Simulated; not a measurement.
# Yb5Tl5, PBE: a self-consistent calculation at fixed positions

Program: an electronic-structure code (development build), plane waves with its own PAW datasets. The cell is a slab in vacuum. It was generated, and needn't be a real material.

## Input

Lengths are in Å, energies in eV and positions fractional. Keys for the starting density, mixing and convergence are left out.

```yaml
crystal:
  lattice:
    - [3.860697, 0.0, 0.0]
    - [-0.052989, -3.79171, 0.0]
    - [0.0, 0.0, 28.491148]
  atoms:
    - { symbol: Yb, position: [0.463313, 0.477793, 0.107313] }
    - { symbol: Yb, position: [0.512381, 0.449513, 0.232] }
    - { symbol: Yb, position: [0.476457, 0.473148, 0.375886] }
    - { symbol: Yb, position: [0.489209, 0.473614, 0.508592] }
    - { symbol: Yb, position: [0.538246, 0.421284, 0.638093] }
    - { symbol: Tl, position: [0.006063, 0.065786, 0.041248] }
    - { symbol: Tl, position: [0.911214, 0.009609, 0.164662] }
    - { symbol: Tl, position: [0.004629, 0.971275, 0.287919] }
    - { symbol: Tl, position: [0.942277, 0.983246, 0.428995] }
    - { symbol: Tl, position: [0.958268, 0.935611, 0.573261] }
kpoints:
  mp_grid: { grid: [5, 5, 1], shift: [0.0, 0.5, 0.0] }
magnetization:
  spin_polarized: false
scf:
  occupations: { method: fermi_dirac }
  lower_state_search: "off"
hamiltonian:
  pseudopotentials: { kind: paw }
  xc: pbe
basis:
  ecutwfc: 420
```

## Result

- Free energy: -126197.6629 eV per cell, -12619.7663 eV per atom (its zero depends on the PAW datasets)
- Energy extrapolated to zero smearing: -126197.4256 eV per cell
- Valence electrons: 185
- k-points at the start of the run: 13
- Spin: not polarised

Electrons near each atom are the smooth valence density's integral over a sphere (radii in Å: Yb 1.40, Tl 1.40). The spheres may overlap, only waves up to 11 Å⁻¹ are summed, and the values aren't ionic charges.

| Atom | Electrons |
|---|---|
| Yb 1 | 22.07 |
| Yb 2 | 22.07 |
| Yb 3 | 22.02 |
| Yb 4 | 21.99 |
| Yb 5 | 21.99 |
| Tl 6 | 11.26 |
| Tl 7 | 11.46 |
| Tl 8 | 11.36 |
| Tl 9 | 11.41 |
| Tl 10 | 11.42 |

Long-wave Fourier components of the smooth valence density, as its integral over the cell times exp(-iG·r), in electrons:

| h k l | d, Å | Re | Im |
|---|---|---|---|
| 0 0 1 | 28.491 | -42.1 | -62.7 |
| 0 0 2 | 14.246 | 11.4 | -42.1 |
| 0 0 3 | 9.497 | -5.30 | 0.36 |
| 0 0 4 | 7.123 | -20.7 | -6.41 |
| 0 0 5 | 5.698 | 5.08 | -17.6 |
| 0 0 6 | 4.748 | -9.69 | -4.00 |
| 0 0 7 | 4.070 | -32.6 | 31.4 |
| 1 0 0 | 3.860 | -50.4 | 7.05 |
| 1 0 1 | 3.825 | 19.6 | 5.69 |
| 1 0 -1 | 3.825 | 24.5 | -16.8 |
| 0 1 0 | 3.792 | -47.2 | -21.4 |
| 0 1 1 | 3.759 | 16.8 | 11.1 |
| 0 1 -1 | 3.759 | 24.1 | -10.2 |
| 1 0 2 | 3.726 | 11.0 | 12.6 |

This state isn't known to be the ground state.
